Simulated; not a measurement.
# Co4Si4Al2, r2SCAN: a self-consistent calculation at fixed positions

Program: an electronic-structure code (development build), plane waves with its own PAW datasets. The cell is a known structure type with other elements put in, at an estimated volume. It was generated, and needn't be a real material.

## Input

Lengths are in Å, energies in eV and positions fractional. Keys for the starting density, mixing and convergence are left out.

```yaml
crystal:
  lattice:
    - [2.922492, 2.405436, 0.0]
    - [2.922492, -2.405436, 0.0]
    - [0.0, 0.0, -10.188258]
  atoms:
    - { symbol: Co, position: [0.2038, 0.2038, 0.0] }
    - { symbol: Co, position: [0.7962, 0.7962, 0.5] }
    - { symbol: Co, position: [0.7962, 0.7962, 0.0] }
    - { symbol: Co, position: [0.2038, 0.2038, 0.5] }
    - { symbol: Si, position: [0.3117, 0.6883, 0.432] }
    - { symbol: Si, position: [0.6883, 0.3117, 0.932] }
    - { symbol: Si, position: [0.6883, 0.3117, 0.568] }
    - { symbol: Si, position: [0.3117, 0.6883, 0.068] }
    - { symbol: Al, position: [0.2027, 0.7973, 0.75] }
    - { symbol: Al, position: [0.7973, 0.2027, 0.25] }
kpoints:
  mp_grid: { grid: [5, 5, 2], shift: [0.5, 0.5, 0.5] }
magnetization:
  spin_polarized: false
scf:
  occupations: { method: fermi_dirac }
  lower_state_search: "off"
hamiltonian:
  pseudopotentials: { kind: paw }
  xc: r2scan
basis:
  ecutwfc: 500
```

## Result

- Free energy: -24157.4342 eV per cell, -2415.7434 eV per atom (its zero depends on the PAW datasets)
- Energy extrapolated to zero smearing: -24157.3186 eV per cell
- Valence electrons: 90
- k-points at the start of the run: 9
- Spin: not polarised

Electrons near each atom are the smooth valence density's integral over a sphere (radii in Å: Co 1.39, Si 1.40, Al 1.40). The spheres may overlap, only waves up to 11 Å⁻¹ are summed, and the values aren't ionic charges.

| Atom | Electrons |
|---|---|
| Co 1 | 18.03 |
| Co 2 | 18.03 |
| Co 3 | 18.03 |
| Co 4 | 18.03 |
| Si 5 | 4.89 |
| Si 6 | 4.89 |
| Si 7 | 4.89 |
| Si 8 | 4.89 |
| Al 9 | 1.59 |
| Al 10 | 1.59 |

Long-wave Fourier components of the smooth valence density, as its integral over the cell times exp(-iG·r), in electrons:

| h k l | d, Å | Re | Im |
|---|---|---|---|
| 0 0 2 | 5.094 | 64.7 | 0.00 |
| 0 1 0 | 3.715 | 13.8 | 0.00 |
| 1 0 0 | 3.715 | 13.8 | 0.00 |
| 0 1 1 | 3.490 | 0.88 | 0.00 |
| 0 1 -1 | 3.490 | -0.88 | 0.00 |
| 1 0 1 | 3.490 | -0.88 | 0.00 |
| 1 0 -1 | 3.490 | 0.88 | 0.00 |
| 0 1 2 | 3.001 | 13.2 | 0.00 |
| 0 1 -2 | 3.001 | 13.2 | 0.00 |
| 1 0 2 | 3.001 | 13.2 | 0.00 |
| 1 0 -2 | 3.001 | 13.2 | 0.00 |
| 1 1 0 | 2.922 | -37.2 | 0.00 |
| 0 0 4 | 2.547 | 46.3 | 0.00 |
| 1 1 2 | 2.535 | -37.0 | 0.00 |

This state isn't known to be the ground state.
